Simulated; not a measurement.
# Cr2F6YRb, r2SCAN: a self-consistent calculation at fixed positions

Program: an electronic-structure code (development build), plane waves with its own PAW datasets. The cell is a known structure type with other elements put in, at an estimated volume. It was generated, and needn't be a real material.

## Input

Lengths are in Å, energies in eV and positions fractional. Keys for the starting density, mixing and convergence are left out.

```yaml
crystal:
  lattice:
    - [0.0, 4.327385, 4.327385]
    - [4.327385, 0.0, 4.327385]
    - [4.327385, 4.327385, 0.0]
  atoms:
    - { symbol: Cr, position: [0.25, 0.25, 0.25] }
    - { symbol: Cr, position: [0.75, 0.75, 0.75] }
    - { symbol: F, position: [0.78, 0.22, 0.22] }
    - { symbol: F, position: [0.22, 0.78, 0.22] }
    - { symbol: F, position: [0.22, 0.78, 0.78] }
    - { symbol: F, position: [0.78, 0.22, 0.78] }
    - { symbol: F, position: [0.22, 0.22, 0.78] }
    - { symbol: F, position: [0.78, 0.78, 0.22] }
    - { symbol: "Y", position: [0.0, 0.0, 0.0] }
    - { symbol: Rb, position: [0.5, 0.5, 0.5] }
kpoints:
  mp_grid: { grid: [4, 4, 4], shift: [0.0, 0.0, 0.0] }
magnetization:
  spin_polarized: false
scf:
  occupations: { method: fermi_dirac }
  lower_state_search: "off"
hamiltonian:
  pseudopotentials: { kind: paw }
  xc: r2scan
basis:
  ecutwfc: 500
```

## Result

- Free energy: -18754.4430 eV per cell, -1875.4443 eV per atom (its zero depends on the PAW datasets)
- Energy extrapolated to zero smearing: -18754.2199 eV per cell
- Valence electrons: 90
- k-points at the start of the run: 8
- Spin: not polarised

Electrons near each atom are the smooth valence density's integral over a sphere (radii in Å: Cr 1.40, F 0.96, Y 1.40, Rb 1.40). The spheres may overlap, only waves up to 11 Å⁻¹ are summed, and the values aren't ionic charges.

| Atom | Electrons |
|---|---|
| Cr 1 | 12.49 |
| Cr 2 | 12.49 |
| F 3 | 6.82 |
| F 4 | 6.82 |
| F 5 | 6.82 |
| F 6 | 6.82 |
| F 7 | 6.82 |
| F 8 | 6.82 |
| Y 9 | 10.82 |
| Rb 10 | 7.69 |

Long-wave Fourier components of the smooth valence density, as its integral over the cell times exp(-iG·r), in electrons:

| h k l | d, Å | Re | Im |
|---|---|---|---|
| 0 0 1 | 4.997 | 8.76 | 0.00 |
| 0 1 0 | 4.997 | 8.76 | 0.00 |
| 1 0 0 | 4.997 | 8.76 | 0.00 |
| 1 1 1 | 4.997 | 8.76 | 0.00 |
| 0 1 1 | 4.327 | 4.79 | 0.00 |
| 1 0 1 | 4.327 | 4.79 | 0.00 |
| 1 1 0 | 4.327 | 4.79 | 0.00 |
| 0 1 -1 | 3.060 | 19.2 | 0.00 |
| 1 0 -1 | 3.060 | 19.2 | 0.00 |
| 1 1 2 | 3.060 | 19.2 | 0.00 |
| 1 2 1 | 3.060 | 19.2 | 0.00 |
| 1 -1 0 | 3.060 | 19.2 | 0.00 |
| 2 1 1 | 3.060 | 19.2 | 0.00 |
| 0 1 2 | 2.610 | -0.51 | 0.00 |

This state isn't known to be the ground state.
